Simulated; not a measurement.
# LaRu2Si2, a composed functional: a self-consistent calculation at fixed positions

Program: an electronic-structure code (development build), plane waves with its own PAW datasets. The cell is a slab in vacuum. It was generated, and needn't be a real material.

## Input

Lengths are in Å, energies in eV and positions fractional. Keys for the starting density, mixing and convergence are left out.

```yaml
crystal:
  lattice:
    - [4.108247, 0.0, 0.0]
    - [0.038616, -4.103295, 0.0]
    - [0.0, 0.0, 20.80030797]
  atoms:
    - { symbol: La, position: [0.12627, 0.179156, 0.4690818] }
    - { symbol: Ru, position: [0.721277, 0.209625, 0.59135221] }
    - { symbol: Ru, position: [0.179489, 0.675439, 0.5857855] }
    - { symbol: Si, position: [0.726703, 0.690385, 0.53500221] }
    - { symbol: Si, position: [0.641952, 0.775339, 0.4086478] }
kpoints:
  mp_grid: { grid: [5, 5, 1], shift: [0.0, 0.0, 0.0] }
magnetization:
  spin_polarized: false
scf:
  occupations: { method: fermi_dirac, width: 0.0577 }
  lower_state_search: "off"
hamiltonian:
  pseudopotentials: { kind: paw }
  xc: { exchange: { rpw86: 0.23, rpbe: 0.77 }, correlation: pbesol }
efield:
  axis: 3
  dipole_correction: true
basis:
  ecutwfc: 420
```

## Result

- Free energy: -19370.2692 eV per cell, -3874.0538 eV per atom (its zero depends on the PAW datasets)
- Energy extrapolated to zero smearing: -19370.2356 eV per cell
- Valence electrons: 51
- k-points at the start of the run: 13
- Spin: not polarised

Electrons near each atom are the smooth valence density's integral over a sphere (radii in Å: La 1.40, Ru 1.40, Si 1.40). The spheres may overlap, only waves up to 11 Å⁻¹ are summed, and the values aren't ionic charges.

| Atom | Electrons |
|---|---|
| La 1 | 8.31 |
| Ru 2 | 15.11 |
| Ru 3 | 15.22 |
| Si 4 | 4.23 |
| Si 5 | 3.02 |

Long-wave Fourier components of the smooth valence density, as its integral over the cell times exp(-iG·r), in electrons:

| h k l | d, Å | Re | Im |
|---|---|---|---|
| 0 0 1 | 20.800 | -44.4 | 13.4 |
| 0 0 2 | 10.400 | 27.4 | -21.9 |
| 0 0 3 | 6.933 | -6.66 | 22.7 |
| 0 0 4 | 5.200 | -10.7 | -16.1 |
| 0 0 5 | 4.160 | 20.0 | 4.92 |
| 1 0 0 | 4.108 | 5.83 | 0.23 |
| 0 1 0 | 4.103 | -0.20 | -2.49 |
| 1 0 1 | 4.030 | -6.75 | 1.64 |
| 1 0 -1 | 4.030 | -4.24 | -0.95 |
| 0 1 1 | 4.026 | 0.44 | 0.41 |
| 0 1 -1 | 4.026 | -0.42 | 4.38 |
| 1 0 2 | 3.821 | 6.70 | -3.69 |
| 1 0 -2 | 3.821 | 2.34 | 0.23 |
| 0 1 2 | 3.817 | 0.38 | 1.33 |

This state isn't known to be the ground state.
